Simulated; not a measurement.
# B2Ru, a composed functional: a self-consistent calculation at fixed positions

Program: an electronic-structure code (development build), plane waves with its own PAW datasets. The cell is a known structure type with other elements put in, then strained and with its atoms displaced. It was generated, and needn't be a real material.

## Input

Lengths are in Å, energies in eV and positions fractional. Keys for the starting density, mixing and convergence are left out.

```yaml
crystal:
  lattice:
    - [2.886189, 0.018774, -0.005894]
    - [-1.426836, 2.630506, -0.001477]
    - [-0.006342, -0.005497, 3.236111]
  atoms:
    - { symbol: B, position: [0.267392, 0.629103, 0.547244] }
    - { symbol: B, position: [0.609474, 0.344022, 0.558503] }
    - { symbol: Ru, position: [0.988171, 0.975639, 0.004315] }
kpoints:
  mp_grid: { grid: [4, 4, 4], shift: [0, 0, 0] }
magnetization:
  spin_polarized: false
scf:
  occupations: { method: fermi_dirac }
hamiltonian:
  pseudopotentials: { kind: paw }
  xc:
    exchange: pbe
    correlation: pbe
    exx: { coeff: 0.386, omega: 0.11 }
basis:
  ecutwfc: 420
```

## Result

The hybrid ran on the mesh above. Its free energy and density were then corrected to a 7×7×6 mesh, by adding the change that a PBE run showed between the two meshes.

- Free energy: -6192.9846 eV per cell, -2064.3282 eV per atom (its zero depends on the PAW datasets)
- Valence electrons: 22
- k-points at the start of the run: 36
- Spin: not polarised

Electrons near each atom are the smooth valence density's integral over a sphere (radii in Å: B 1.15, Ru 1.40). The spheres may overlap, only waves up to 11 Å⁻¹ are summed, and the values aren't ionic charges.

| Atom | Electrons |
|---|---|
| B 1 | 3.61 |
| B 2 | 3.63 |
| Ru 3 | 15.68 |

Long-wave Fourier components of the smooth valence density, as its integral over the cell times exp(-iG·r), in electrons:

| h k l | d, Å | Re | Im |
|---|---|---|---|
| 0 0 1 | 3.236 | 7.42 | 0.80 |
| 0 1 0 | 2.640 | 6.92 | 1.17 |
| 1 0 0 | 2.546 | 7.23 | 0.20 |
| 1 -1 0 | 2.519 | 7.34 | -0.90 |
| 0 1 -1 | 2.049 | 6.56 | 1.36 |
| 0 1 1 | 2.042 | 6.66 | 0.56 |
| 1 0 -1 | 2.006 | 6.14 | 0.92 |
| 1 0 1 | 1.996 | 6.18 | 0.31 |
| 1 -1 -1 | 1.990 | 5.92 | -0.12 |
| 1 -1 1 | 1.986 | 6.04 | -0.60 |
| 0 0 2 | 1.618 | 4.11 | -0.47 |
| 1 1 0 | 1.511 | 3.20 | 0.78 |
| 1 -2 0 | 1.494 | 3.01 | -0.67 |
| 2 -1 0 | 1.443 | 2.67 | -0.04 |

This state isn't known to be the ground state.
